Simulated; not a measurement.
# MgZnAg2, r2SCAN: a self-consistent calculation at fixed positions

Program: an electronic-structure code (development build), plane waves with its own PAW datasets. The cell is a known structure type with other elements put in, at an estimated volume, with no exact symmetry. It was generated, and needn't be a real material.

## Input

Lengths are in Å, energies in eV and positions fractional. Keys for the starting density, mixing and convergence are left out.

```yaml
crystal:
  lattice:
    - [-0.01056446, 3.23788124, 3.20688375]
    - [3.28760288, -0.0437997, 3.24011899]
    - [3.24592462, 3.22943823, -0.00212144]
  atoms:
    - { symbol: Mg, position: [0.035398, 0.953389, 0.945563] }
    - { symbol: Zn, position: [0.593362, 0.475989, 0.449655] }
    - { symbol: Ag, position: [0.223488, 0.22796, 0.267947] }
    - { symbol: Ag, position: [0.752798, 0.825256, 0.706351] }
kpoints:
  mp_grid: { grid: [5, 5, 5], shift: [0.0, 0.0, 0.0] }
magnetization:
  spin_polarized: false
scf:
  occupations: { method: fermi_dirac, width: 0.0953 }
  lower_state_search: "off"
hamiltonian:
  pseudopotentials: { kind: paw }
  xc: r2scan
basis:
  ecutwfc: 500
```

## Result

- Free energy: -20459.7098 eV per cell, -5114.9274 eV per atom (its zero depends on the PAW datasets)
- Energy extrapolated to zero smearing: -20459.6972 eV per cell
- Valence electrons: 60
- k-points at the start of the run: 63
- Spin: not polarised

Electrons near each atom are the smooth valence density's integral over a sphere (radii in Å: Mg 1.40, Zn 1.40, Ag 1.40). The spheres may overlap, only waves up to 11 Å⁻¹ are summed, and the values aren't ionic charges.

| Atom | Electrons |
|---|---|
| Mg 1 | 9.11 |
| Zn 2 | 11.31 |
| Ag 3 | 18.21 |
| Ag 4 | 18.21 |

Long-wave Fourier components of the smooth valence density, as its integral over the cell times exp(-iG·r), in electrons:

| h k l | d, Å | Re | Im |
|---|---|---|---|
| 0 1 0 | 3.799 | 6.79 | -0.62 |
| 1 0 0 | 3.747 | 2.42 | 3.70 |
| 0 0 1 | 3.735 | -7.19 | -0.76 |
| 1 1 1 | 3.732 | -8.12 | 4.33 |
| 0 1 1 | 3.272 | -12.7 | 10.7 |
| 1 0 1 | 3.255 | -10.5 | -5.60 |
| 1 1 0 | 3.224 | -9.13 | -0.93 |
| 1 -1 0 | 2.326 | 29.7 | -3.19 |
| 1 2 1 | 2.307 | 28.8 | 1.17 |
| 0 1 -1 | 2.303 | 30.1 | -5.74 |
| 1 1 2 | 2.289 | 31.1 | 6.95 |
| 1 0 -1 | 2.286 | 28.4 | -8.96 |
| 2 1 1 | 2.279 | 30.1 | -2.24 |
| 0 2 1 | 1.985 | -8.20 | 2.62 |

This state isn't known to be the ground state.
